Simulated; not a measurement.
# LaBi2O4I, PBE: a self-consistent calculation at fixed positions

Program: an electronic-structure code (development build), plane waves with its own PAW datasets. The cell is disordered. It was generated, and needn't be a real material.

## Input

Lengths are in Å, energies in eV and positions fractional. Keys for the starting density, mixing and convergence are left out.

```yaml
crystal:
  lattice:
    - [5.762547, -0.175098, -0.680363]
    - [-0.073477, 5.224701, 0.181634]
    - [0.608381, 0.603693, 5.590341]
  atoms:
    - { symbol: La, position: [0.241669, 0.776036, 0.463797] }
    - { symbol: Bi, position: [0.799722, 0.163499, 0.206098] }
    - { symbol: Bi, position: [0.471971, 0.569055, 0.998895] }
    - { symbol: O, position: [0.899666, 0.762462, 0.837782] }
    - { symbol: O, position: [0.725447, 0.030019, 0.641349] }
    - { symbol: O, position: [0.840919, 0.687874, 0.182345] }
    - { symbol: O, position: [0.721509, 0.51622, 0.654621] }
    - { symbol: I, position: [0.206199, 0.101158, 0.911957] }
kpoints:
  mp_grid: { grid: [3, 4, 3], shift: [0.5, 0.0, 0.0] }
magnetization:
  spin_polarized: false
scf:
  occupations: { method: fermi_dirac }
  lower_state_search: "off"
hamiltonian:
  pseudopotentials: { kind: paw }
  xc: pbe
basis:
  ecutwfc: 420
```

## Result

- Free energy: -40815.2854 eV per cell, -5101.9107 eV per atom (its zero depends on the PAW datasets)
- Energy extrapolated to zero smearing: -40815.1830 eV per cell
- Valence electrons: 82
- k-points at the start of the run: 19
- Spin: not polarised

Electrons near each atom are the smooth valence density's integral over a sphere (radii in Å: La 1.40, Bi 1.40, O 0.95, I 1.40). The spheres may overlap, only waves up to 11 Å⁻¹ are summed, and the values aren't ionic charges.

| Atom | Electrons |
|---|---|
| La 1 | 8.10 |
| Bi 2 | 12.67 |
| Bi 3 | 12.79 |
| O 4 | 5.31 |
| O 5 | 5.31 |
| O 6 | 5.43 |
| O 7 | 5.29 |
| I 8 | 15.16 |

Long-wave Fourier components of the smooth valence density, as the integral over the cell of the density times exp(-iG·r), in electrons:

| h k l | d, Å | Re | Im |
|---|---|---|---|
| 1 0 0 | 5.798 | 1.65 | 6.77 |
| 0 0 1 | 5.600 | 18.5 | 2.86 |
| 0 1 0 | 5.172 | 6.08 | 3.88 |
| 0 1 1 | 4.094 | -3.98 | -3.50 |
| 1 0 -1 | 4.040 | -9.79 | -4.65 |
| 1 0 1 | 4.017 | 5.24 | -8.27 |
| 1 -1 0 | 3.953 | 11.5 | -3.61 |
| 1 1 0 | 3.773 | 13.2 | -7.01 |
| 0 1 -1 | 3.561 | 1.62 | -6.22 |
| 1 -1 -1 | 3.411 | 11.2 | -12.7 |
| 1 1 1 | 3.281 | 4.25 | -16.1 |
| 1 -1 1 | 3.074 | 27.4 | 8.24 |
| 1 1 -1 | 2.996 | -4.89 | 0.56 |
| 2 0 0 | 2.899 | -19.5 | 6.71 |

This state isn't known to be the ground state.
